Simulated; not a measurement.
# K2MnSe2O6, a composed functional: a self-consistent calculation at fixed positions

Program: an electronic-structure code (development build), plane waves with its own PAW datasets. The cell is a slab in vacuum. It was generated, and needn't be a real material.

## Input

Lengths are in Å, energies in eV and positions fractional. Keys for the starting density, mixing and convergence are left out.

```yaml
crystal:
  lattice:
    - [5.604056, 0.0, 0.0]
    - [-2.736345, -6.461698, 0.0]
    - [0.0, 0.0, 17.043697]
  atoms:
    - { symbol: K, position: [0.298846, 0.528026, 0.089836] }
    - { symbol: K, position: [0.136591, 0.247315, 0.256083] }
    - { symbol: Mn, position: [0.064239, 0.984068, 0.028291] }
    - { symbol: Se, position: [0.937445, 0.762491, 0.213422] }
    - { symbol: Se, position: [0.601324, 0.05521, 0.138141] }
    - { symbol: O, position: [0.940045, 0.725705, 0.089904] }
    - { symbol: O, position: [0.028578, 0.598306, 0.240813] }
    - { symbol: O, position: [0.63623, 0.625829, 0.22363] }
    - { symbol: O, position: [0.606289, 0.110435, 0.23704] }
    - { symbol: O, position: [0.839588, 0.152022, 0.087104] }
    - { symbol: O, position: [0.412766, 0.172449, 0.092175] }
kpoints:
  mp_grid: { grid: [4, 3, 1], shift: [0.5, 0.0, 0.0] }
magnetization:
  spin_polarized: false
scf:
  occupations: { method: fermi_dirac }
  lower_state_search: "off"
hamiltonian:
  pseudopotentials: { kind: paw }
  xc:
    exchange: { pbe: { weight: 1.0, kappa: 0.625, mu: 0.1129 } }
    correlation: { pbe: { weight: 1.0, beta: 0.0704 } }
basis:
  ecutwfc: 420
```

## Result

- Free energy: -21034.4775 eV per cell, -1912.2252 eV per atom (its zero depends on the PAW datasets)
- Energy extrapolated to zero smearing: -21034.2561 eV per cell
- Valence electrons: 101
- k-points at the start of the run: 6
- Spin: not polarised

Electrons near each atom are the smooth valence density's integral over a sphere (radii in Å: K 1.40, Mn 1.40, Se 1.40, O 0.95). The spheres may overlap, only waves up to 11 Å⁻¹ are summed, and the values aren't ionic charges.

| Atom | Electrons |
|---|---|
| K 1 | 7.81 |
| K 2 | 7.81 |
| Mn 3 | 14.08 |
| Se 4 | 17.43 |
| Se 5 | 17.44 |
| O 6 | 5.48 |
| O 7 | 5.96 |
| O 8 | 5.80 |
| O 9 | 5.62 |
| O 10 | 5.96 |
| O 11 | 5.64 |

Long-wave Fourier components of the smooth valence density, as its integral over the cell times exp(-iG·r), in electrons:

| h k l | d, Å | Re | Im |
|---|---|---|---|
| 0 0 1 | 17.044 | 52.3 | -70.9 |
| 0 0 2 | 8.522 | -17.1 | -52.6 |
| 0 1 0 | 6.462 | 21.4 | 4.27 |
| 0 1 1 | 6.042 | 24.6 | -8.23 |
| 0 1 -1 | 6.042 | 14.3 | 8.11 |
| 0 0 3 | 5.681 | -16.6 | -3.86 |
| 1 0 0 | 5.160 | 16.5 | 6.69 |
| 0 1 2 | 5.149 | 13.1 | -22.3 |
| 0 1 -2 | 5.149 | 10.9 | 6.86 |
| 1 -1 0 | 5.122 | 4.97 | -11.7 |
| 1 0 1 | 4.939 | 17.5 | -8.10 |
| 1 0 -1 | 4.939 | -2.13 | 8.46 |
| 1 -1 1 | 4.905 | -3.31 | -4.29 |
| 1 -1 -1 | 4.905 | 12.0 | -7.25 |

This state isn't known to be the ground state.
